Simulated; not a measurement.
# Te4, PBE: a self-consistent calculation at fixed positions

Program: an electronic-structure code (development build), plane waves with its own PAW datasets. The cell is a known structure type with other elements put in, then strained and with its atoms displaced. It was generated, and needn't be a real material.

## Input

Lengths are in Å, energies in eV and positions fractional. Keys for the starting density, mixing and convergence are left out.

```yaml
crystal:
  lattice:
    - [-0.185571, 4.314537, 0.057159]
    - [8.574165, -2.502522, 0.02716]
    - [-0.058314, -0.111257, -8.43399]
  atoms:
    - { symbol: Te, position: [0.136364, 0.003201, 0.892495] }
    - { symbol: Te, position: [0.362217, 0.996178, 0.390225] }
    - { symbol: Te, position: [0.867677, 0.998466, 0.103515] }
    - { symbol: Te, position: [0.624333, 0.001192, 0.613497] }
kpoints:
  mp_grid: { grid: [5, 2, 2], shift: [0.5, 0.0, 0.5] }
magnetization:
  spin_polarized: false
scf:
  occupations: { method: fermi_dirac }
  lower_state_search: "off"
hamiltonian:
  pseudopotentials: { kind: paw }
  xc: pbe
basis:
  ecutwfc: 420
```

## Result

- Free energy: -27912.2667 eV per cell, -6978.0667 eV per atom (its zero depends on the PAW datasets)
- Energy extrapolated to zero smearing: -27912.1928 eV per cell
- Valence electrons: 64
- k-points at the start of the run: 10
- Spin: not polarised

Electrons near each atom are the smooth valence density's integral over a sphere (radii in Å: Te 1.40). The spheres may overlap, only waves up to 11 Å⁻¹ are summed, and the values aren't ionic charges.

| Atom | Electrons |
|---|---|
| Te 1 | 14.52 |
| Te 2 | 14.48 |
| Te 3 | 14.51 |
| Te 4 | 14.48 |

Long-wave Fourier components of the smooth valence density, as its integral over the cell times exp(-iG·r), in electrons:

| h k l | d, Å | Re | Im |
|---|---|---|---|
| 0 1 0 | 8.458 | 59.0 | 0.09 |
| 0 0 1 | 8.431 | 0.71 | 0.55 |
| 0 1 -1 | 6.017 | 0.13 | -0.80 |
| 0 1 1 | 5.926 | 1.18 | 0.23 |
| 1 -1 0 | 4.256 | -0.37 | -0.68 |
| 0 2 0 | 4.229 | 47.4 | 0.14 |
| 0 0 2 | 4.215 | 9.61 | 0.06 |
| 1 0 0 | 4.088 | -0.35 | -0.87 |
| 1 -1 -1 | 3.835 | 24.1 | 0.99 |
| 0 2 -1 | 3.803 | -0.32 | -0.89 |
| 0 1 -2 | 3.796 | 9.15 | -0.03 |
| 1 -1 1 | 3.764 | 23.3 | 0.15 |
| 0 2 1 | 3.757 | 1.39 | -0.04 |
| 0 1 2 | 3.750 | 9.04 | 0.06 |

This state isn't known to be the ground state.
